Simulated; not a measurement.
# WGe2, a composed functional: a self-consistent calculation at fixed positions

Program: an electronic-structure code (development build), plane waves with its own PAW datasets. The cell matches entry 1539031 of the Crystallography Open Database, at 0.989 times its volume per atom.

## Input

Lengths are in Å, energies in eV and positions fractional. Keys for the starting density, mixing and convergence are left out.

```yaml
crystal:
  lattice:
    - [-1.65386396, 1.65386396, 4.44351403]
    - [1.65386396, -1.65386396, 4.44351403]
    - [1.65386396, 1.65386396, -4.44351403]
  atoms:
    - { symbol: W, position: [0.0, 0.0, 0.0] }
    - { symbol: Ge, position: [0.333, 0.333, 0.0] }
    - { symbol: Ge, position: [0.667, 0.667, 0.0] }
kpoints:
  mp_grid: { grid: [6, 6, 8], shift: [0.5, 0.5, 0.0] }
magnetization:
  spin_polarized: false
scf:
  occupations: { method: fermi_dirac }
  lower_state_search: "off"
hamiltonian:
  pseudopotentials: { kind: paw }
  xc: { exchange: r2scan, correlation: pbesol }
basis:
  ecutwfc: 500
```

## Result

- Free energy: -19025.2645 eV per cell, -6341.7548 eV per atom (its zero depends on the PAW datasets)
- Energy extrapolated to zero smearing: -19025.2427 eV per cell
- Valence electrons: 42
- k-points at the start of the run: 87
- Spin: not polarised

Electrons near each atom are the smooth valence density's integral over a sphere (radii in Å: W 1.40, Ge 1.40). The spheres may overlap, only waves up to 11 Å⁻¹ are summed, and the values aren't ionic charges.

| Atom | Electrons |
|---|---|
| W 1 | 12.33 |
| Ge 2 | 13.09 |
| Ge 3 | 13.09 |

Long-wave Fourier components of the smooth valence density, as its integral over the cell times exp(-iG·r), in electrons:

| h k l | d, Å | Re | Im |
|---|---|---|---|
| 1 1 -1 | 4.444 | -1.36 | 0.00 |
| 0 1 0 | 3.100 | -2.22 | 0.00 |
| 0 1 -1 | 3.100 | -2.22 | 0.00 |
| 1 0 0 | 3.100 | -2.22 | 0.00 |
| 1 0 -1 | 3.100 | -2.22 | 0.00 |
| 0 0 1 | 2.339 | 21.6 | 0.00 |
| 1 -1 0 | 2.339 | 21.6 | 0.00 |
| 2 2 -2 | 2.222 | -3.17 | 0.00 |
| 1 2 -2 | 2.207 | 20.4 | 0.00 |
| 1 2 -1 | 2.207 | 20.4 | 0.00 |
| 2 1 -2 | 2.207 | 20.4 | 0.00 |
| 2 1 -1 | 2.207 | 20.4 | 0.00 |
| 0 2 -1 | 2.070 | -3.43 | 0.00 |
| 1 1 0 | 2.070 | -3.43 | 0.00 |

This state isn't known to be the ground state.
